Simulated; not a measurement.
# Ho2Si2Se6Zn2, PBEsol +U: a self-consistent calculation at fixed positions

Program: an electronic-structure code (development build), plane waves with its own PAW datasets. The cell is a known structure type with other elements put in, at an estimated volume. It was generated, and needn't be a real material.

## Input

Lengths are in Å, energies in eV and positions fractional. Keys for the starting density, mixing and convergence are left out.

```yaml
crystal:
  lattice:
    - [3.81185765, 0.0, 0.0]
    - [1.90592882, -7.30232767, 0.0]
    - [0.0, 0.0, -10.06404181]
  atoms:
    - { symbol: Ho, position: [0.0, 0.0, 0.0] }
    - { symbol: Ho, position: [0.0, 0.0, 0.5] }
    - { symbol: Si, position: [0.74104, 0.51792, 0.75] }
    - { symbol: Si, position: [0.25896, 0.48208, 0.25] }
    - { symbol: Se, position: [0.38157, 0.23686, 0.94264] }
    - { symbol: Se, position: [0.61843, 0.76314, 0.44264] }
    - { symbol: Se, position: [0.61843, 0.76314, 0.05736] }
    - { symbol: Se, position: [0.38157, 0.23686, 0.55736] }
    - { symbol: Se, position: [0.05452, 0.89096, 0.75] }
    - { symbol: Se, position: [0.94548, 0.10904, 0.25] }
    - { symbol: Zn, position: [0.45965, 0.0807, 0.75] }
    - { symbol: Zn, position: [0.54035, 0.9193, 0.25] }
kpoints:
  mp_grid: { grid: [5, 3, 2], shift: [0.0, 0.5, 0.5] }
magnetization:
  spin_polarized: false
scf:
  occupations: { method: fermi_dirac, width: 0.0213 }
hamiltonian:
  pseudopotentials: { kind: paw }
  xc: pbesol
  hubbard:
    projectors: all-electron-ortho-atomic
    sites: [{ species: Ho, l: f, u_eff: 4.68 }]
basis:
  ecutwfc: 420
```

## Result

- Free energy: -62759.6502 eV per cell, -5229.9708 eV per atom (its zero depends on the PAW datasets)
- Energy extrapolated to zero smearing: -62759.6421 eV per cell
- Valence electrons: 170
- k-points at the start of the run: 8
- Spin: not polarised

Electrons near each atom are the smooth valence density's integral over a sphere (radii in Å: Ho 1.40, Si 1.40, Se 1.40, Zn 1.40). The spheres may overlap, only waves up to 11 Å⁻¹ are summed, and the values aren't ionic charges.

| Atom | Electrons |
|---|---|
| Ho 1 | 19.31 |
| Ho 2 | 19.31 |
| Si 3 | 2.38 |
| Si 4 | 2.38 |
| Se 5 | 15.23 |
| Se 6 | 15.23 |
| Se 7 | 15.23 |
| Se 8 | 15.23 |
| Se 9 | 15.33 |
| Se 10 | 15.33 |
| Zn 11 | 11.90 |
| Zn 12 | 11.90 |

Eigenvalues of the Hubbard occupation matrices (for one spin):

- Ho 1 4f: 0.04 0.20 1.00 1.00 1.00 1.00 1.00
- Ho 2 4f: 0.04 0.20 1.00 1.00 1.00 1.00 1.00

Long-wave Fourier components of the smooth valence density, as its integral over the cell times exp(-iG·r), in electrons:

| h k l | d, Å | Re | Im |
|---|---|---|---|
| 0 1 0 | 7.302 | 79.4 | 0.00 |
| 0 1 1 | 5.910 | 11.9 | 0.00 |
| 0 1 -1 | 5.910 | -11.9 | 0.00 |
| 0 0 2 | 5.032 | 23.6 | 0.00 |
| 0 1 2 | 4.144 | 2.36 | 0.00 |
| 0 1 -2 | 4.144 | 2.36 | 0.00 |
| 1 0 0 | 3.688 | -0.38 | 0.00 |
| 1 1 0 | 3.688 | -0.39 | 0.00 |
| 0 2 0 | 3.651 | -0.05 | 0.00 |
| 1 0 1 | 3.463 | 21.5 | 0.00 |
| 1 0 -1 | 3.463 | -21.5 | 0.00 |
| 1 1 1 | 3.463 | -21.5 | 0.00 |
| 1 1 -1 | 3.463 | 21.5 | 0.00 |
| 0 2 1 | 3.432 | -4.56 | 0.00 |

This state isn't known to be the ground state.
